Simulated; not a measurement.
# CoFe3N, a composed functional +U: a self-consistent calculation at fixed positions

Program: an electronic-structure code (development build), plane waves with its own PAW datasets. The cell is a known structure type with other elements put in, at an estimated volume. It was generated, and needn't be a real material.

## Input

Lengths are in Å, energies in eV and positions fractional. Keys for the starting density, mixing and convergence are left out.

```yaml
crystal:
  lattice:
    - [3.6286419, 0.0, 0.0]
    - [0.0, 3.6286419, 0.0]
    - [0.0, 0.0, 3.6286419]
  atoms:
    - { symbol: Co, position: [0.0, 0.0, 0.0] }
    - { symbol: Fe, position: [0.0, 0.5, 0.5] }
    - { symbol: Fe, position: [0.5, 0.0, 0.5] }
    - { symbol: Fe, position: [0.5, 0.5, 0.0] }
    - { symbol: "N", position: [0.5, 0.5, 0.5] }
kpoints:
  mp_grid: { grid: [5, 5, 5], shift: [0.5, 0.5, 0.5] }
magnetization:
  spin_polarized: false
scf:
  occupations: { method: fermi_dirac, width: 0.0864 }
  lower_state_search: "off"
hamiltonian:
  pseudopotentials: { kind: paw }
  xc: { exchange: { rpw86: 0.81, pbe: 0.19 }, correlation: lda }
  hubbard:
    projectors: atomic
    sites:
      - { species: Co, l: d, u_eff: 1.87 }
      - { species: Fe, l: d, u_eff: 2.71 }
basis:
  ecutwfc: 420
```

## Result

- Free energy: -19145.6511 eV per cell, -3829.1302 eV per atom (its zero depends on the PAW datasets)
- Energy extrapolated to zero smearing: -19145.5448 eV per cell
- Valence electrons: 70
- k-points at the start of the run: 10
- Spin: not polarised

Electrons near each atom are the smooth valence density's integral over a sphere (radii in Å: Co 1.39, Fe 1.40, N 1.02). The spheres may overlap, only waves up to 11 Å⁻¹ are summed, and the values aren't ionic charges.

| Atom | Electrons |
|---|---|
| Co 1 | 16.84 |
| Fe 2 | 16.94 |
| Fe 3 | 16.94 |
| Fe 4 | 16.94 |
| N 5 | 5.55 |

Eigenvalues of the Hubbard occupation matrices (for one spin):

- Co 1 3d: 0.80 0.80 0.80 0.84 0.84
- Fe 2 3d: 0.71 0.71 0.72 0.73 0.86
- Fe 3 3d: 0.71 0.71 0.72 0.73 0.86
- Fe 4 3d: 0.71 0.71 0.72 0.73 0.86

Long-wave Fourier components of the smooth valence density, as its integral over the cell times exp(-iG·r), in electrons:

| h k l | d, Å | Re | Im |
|---|---|---|---|
| 0 0 1 | 3.629 | -2.57 | 0.00 |
| 0 1 0 | 3.629 | -2.57 | 0.00 |
| 1 0 0 | 3.629 | -2.57 | 0.00 |
| 0 1 1 | 2.566 | 4.04 | 0.00 |
| 0 1 -1 | 2.566 | 4.04 | 0.00 |
| 1 0 1 | 2.566 | 4.04 | 0.00 |
| 1 0 -1 | 2.566 | 4.04 | 0.00 |
| 1 1 0 | 2.566 | 4.04 | 0.00 |
| 1 -1 0 | 2.566 | 4.04 | 0.00 |
| 1 1 1 | 2.095 | 34.1 | 0.00 |
| 1 1 -1 | 2.095 | 34.1 | 0.00 |
| 1 -1 1 | 2.095 | 34.1 | 0.00 |
| 1 -1 -1 | 2.095 | 34.1 | 0.00 |
| 0 0 2 | 1.814 | 33.5 | 0.00 |

This state isn't known to be the ground state.
